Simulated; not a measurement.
# S4CdAl, PBE: a self-consistent calculation at fixed positions

Program: an electronic-structure code (development build), plane waves with its own PAW datasets. The cell is a crystal's, with a point defect. It was generated, and needn't be a real material.

## Input

Lengths are in Å, energies in eV and positions fractional. Keys for the starting density, mixing and convergence are left out.

```yaml
crystal:
  lattice:
    - [0.005715, 5.603742, 0.011733]
    - [5.558511, 0.005715, 0.000701]
    - [2.781463, 2.793847, -5.148436]
  atoms:
    - { symbol: S, position: [0.371992, 0.385088, 0.745254] }
    - { symbol: S, position: [0.60985, 0.102653, 0.250242] }
    - { symbol: S, position: [0.888709, 0.879124, 0.73584] }
    - { symbol: S, position: [0.11669, 0.599882, 0.26253] }
    - { symbol: Cd, position: [0.484887, 0.474009, 0.005311] }
    - { symbol: Al, position: [0.738972, 0.220707, 0.519576] }
kpoints:
  mp_grid: { grid: [4, 4, 4], shift: [0.5, 0.5, 0.5] }
magnetization:
  spin_polarized: false
scf:
  occupations: { method: fermi_dirac }
  lower_state_search: "off"
hamiltonian:
  pseudopotentials: { kind: paw }
  xc: pbe
basis:
  ecutwfc: 420
```

## Result

- Free energy: -12399.7478 eV per cell, -2066.6246 eV per atom (its zero depends on the PAW datasets)
- Energy extrapolated to zero smearing: -12399.6189 eV per cell
- Valence electrons: 47
- k-points at the start of the run: 32
- Spin: not polarised

Electrons near each atom are the smooth valence density's integral over a sphere (radii in Å: S 1.32, Cd 1.40, Al 1.40). The spheres may overlap, only waves up to 11 Å⁻¹ are summed, and the values aren't ionic charges.

| Atom | Electrons |
|---|---|
| S 1 | 5.22 |
| S 2 | 5.14 |
| S 3 | 5.16 |
| S 4 | 5.16 |
| Cd 5 | 19.09 |
| Al 6 | 2.17 |

Long-wave Fourier components of the smooth valence density, as its integral over the cell times exp(-iG·r), in electrons:

| h k l | d, Å | Re | Im |
|---|---|---|---|
| 0 0 1 | 5.155 | 14.6 | -0.38 |
| 1 0 0 | 4.932 | -16.6 | -0.61 |
| 1 0 1 | 4.915 | -17.1 | -1.99 |
| 0 1 0 | 4.893 | -16.5 | -4.11 |
| 0 1 1 | 4.892 | -16.8 | -1.19 |
| 1 1 1 | 3.950 | 14.0 | 4.84 |
| 1 -1 0 | 3.942 | 14.6 | -0.28 |
| 1 1 0 | 3.140 | 13.1 | 14.7 |
| 1 -1 -1 | 3.136 | 13.9 | -11.6 |
| 1 1 2 | 3.131 | 15.1 | -8.41 |
| 1 -1 1 | 3.127 | 14.4 | 9.50 |
| 1 0 -1 | 2.935 | -13.4 | -2.27 |
| 1 0 2 | 2.924 | -12.7 | 0.29 |
| 0 1 -1 | 2.923 | -12.9 | -2.43 |

This state isn't known to be the ground state.
